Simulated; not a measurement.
# Ca4Ti4As4, PBE: a self-consistent calculation at fixed positions

Program: an electronic-structure code (development build), plane waves with its own PAW datasets. The cell is a known structure type with other elements put in, at an estimated volume. It was generated, and needn't be a real material.

## Input

Lengths are in Å, energies in eV and positions fractional. Keys for the starting density, mixing and convergence are left out.

```yaml
crystal:
  lattice:
    - [6.799508, 0.0, 0.0]
    - [0.0, 4.096451, 0.0]
    - [0.0, 0.0, 7.93097]
  atoms:
    - { symbol: Ca, position: [0.855, 0.25, 0.064] }
    - { symbol: Ca, position: [0.645, 0.75, 0.564] }
    - { symbol: Ca, position: [0.355, 0.25, 0.436] }
    - { symbol: Ca, position: [0.145, 0.75, 0.936] }
    - { symbol: Ti, position: [0.972, 0.25, 0.684] }
    - { symbol: Ti, position: [0.528, 0.75, 0.184] }
    - { symbol: Ti, position: [0.472, 0.25, 0.816] }
    - { symbol: Ti, position: [0.028, 0.75, 0.316] }
    - { symbol: As, position: [0.243, 0.25, 0.122] }
    - { symbol: As, position: [0.257, 0.75, 0.622] }
    - { symbol: As, position: [0.743, 0.25, 0.378] }
    - { symbol: As, position: [0.757, 0.75, 0.878] }
kpoints:
  mp_grid: { grid: [3, 5, 3], shift: [0.5, 0.0, 0.0] }
magnetization:
  spin_polarized: false
scf:
  occupations: { method: fermi_dirac }
  lower_state_search: "off"
hamiltonian:
  pseudopotentials: { kind: paw }
  xc: pbe
basis:
  ecutwfc: 420
```

## Result

- Free energy: -36691.5098 eV per cell, -3057.6258 eV per atom (its zero depends on the PAW datasets)
- Energy extrapolated to zero smearing: -36691.2916 eV per cell
- Valence electrons: 148
- k-points at the start of the run: 12
- Spin: not polarised

Electrons near each atom are the smooth valence density's integral over a sphere (radii in Å: Ca 1.40, Ti 1.40, As 1.40). The spheres may overlap, only waves up to 11 Å⁻¹ are summed, and the values aren't ionic charges.

| Atom | Electrons |
|---|---|
| Ca 1 | 9.01 |
| Ca 2 | 9.01 |
| Ca 3 | 9.01 |
| Ca 4 | 9.01 |
| Ti 5 | 10.69 |
| Ti 6 | 10.69 |
| Ti 7 | 10.69 |
| Ti 8 | 10.69 |
| As 9 | 14.38 |
| As 10 | 14.38 |
| As 11 | 14.38 |
| As 12 | 14.38 |

Long-wave Fourier components of the smooth valence density, as its integral over the cell times exp(-iG·r), in electrons:

| h k l | d, Å | Re | Im |
|---|---|---|---|
| 1 0 1 | 5.162 | 3.93 | 0.00 |
| 1 0 -1 | 5.162 | 3.93 | 0.00 |
| 0 0 2 | 3.966 | -2.54 | 0.00 |
| 0 1 1 | 3.640 | -11.1 | 0.00 |
| 0 1 -1 | 3.640 | 11.1 | 0.00 |
| 1 0 2 | 3.425 | -25.2 | 0.00 |
| 1 0 -2 | 3.425 | 25.2 | 0.00 |
| 2 0 0 | 3.400 | -19.7 | 0.00 |
| 1 1 1 | 3.209 | -15.1 | 0.00 |
| 1 1 -1 | 3.209 | -15.1 | 0.00 |
| 1 -1 1 | 3.209 | 15.1 | 0.00 |
| 1 -1 -1 | 3.209 | 15.1 | 0.00 |
| 2 0 1 | 3.125 | -2.91 | 0.00 |
| 2 0 -1 | 3.125 | 2.91 | 0.00 |

This state isn't known to be the ground state.
